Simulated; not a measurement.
# Ni2Si2Yb, PBE: a self-consistent calculation at fixed positions

Program: an electronic-structure code (development build), plane waves with its own PAW datasets. The cell is strained, with displaced atoms. It was generated, and needn't be a real material.

## Input

Lengths are in Å, energies in eV and positions fractional. Keys for the starting density, mixing and convergence are left out.

```yaml
crystal:
  lattice:
    - [-0.018372, 3.854642, 0.005523]
    - [3.964739, -0.018372, 0.037401]
    - [1.927569, 1.9114, -4.814097]
  atoms:
    - { symbol: Ni, position: [0.768143, 0.244523, 0.461343] }
    - { symbol: Ni, position: [0.230714, 0.747684, 0.52161] }
    - { symbol: Si, position: [0.375194, 0.375144, 0.220112] }
    - { symbol: Si, position: [0.632728, 0.658881, 0.74281] }
    - { symbol: Yb, position: [0.046326, 0.973128, 0.976328] }
kpoints:
  mp_grid: { grid: [5, 5, 4], shift: [0.5, 0.5, 0.5] }
magnetization:
  spin_polarized: true
scf:
  occupations: { method: fermi_dirac }
hamiltonian:
  pseudopotentials: { kind: paw }
  xc: pbe
basis:
  ecutwfc: 420
```

## Result

- Free energy: -26749.2208 eV per cell, -5349.8442 eV per atom (its zero depends on the PAW datasets)
- Energy extrapolated to zero smearing: -26749.1268 eV per cell
- Valence electrons: 68
- k-points at the start of the run: 50
- Spin: collinear, with every site's spin moment under 0.01 μB

Electrons near each atom are the smooth valence density's integral over a sphere (radii in Å: Ni 1.38, Si 1.40, Yb 1.40). The spheres may overlap, only waves up to 11 Å⁻¹ are summed, and the values aren't ionic charges.

| Atom | Electrons |
|---|---|
| Ni 1 | 18.01 |
| Ni 2 | 18.02 |
| Si 3 | 3.78 |
| Si 4 | 3.96 |
| Yb 5 | 22.16 |

Long-wave Fourier components of the smooth valence density, as its integral over the cell times exp(-iG·r), in electrons:

| h k l | d, Å | Re | Im |
|---|---|---|---|
| 0 0 1 | 4.835 | -11.0 | 1.38 |
| 0 1 0 | 3.692 | 16.2 | 3.36 |
| 0 1 1 | 3.644 | 8.57 | 5.23 |
| 1 0 0 | 3.584 | 18.5 | -5.14 |
| 1 0 1 | 3.577 | 17.4 | -2.70 |
| 1 -1 0 | 2.777 | -10.3 | -6.23 |
| 1 1 1 | 2.751 | -8.77 | -1.75 |
| 0 1 -1 | 2.524 | 19.9 | -0.02 |
| 0 1 2 | 2.478 | 22.6 | 7.74 |
| 1 0 -1 | 2.476 | 6.26 | -5.86 |
| 1 0 2 | 2.469 | 8.60 | -0.50 |
| 1 -1 1 | 2.419 | 37.5 | -3.54 |
| 0 0 2 | 2.417 | 34.8 | 6.30 |
| 1 1 0 | 2.406 | 37.7 | -1.02 |

This state isn't known to be the ground state.
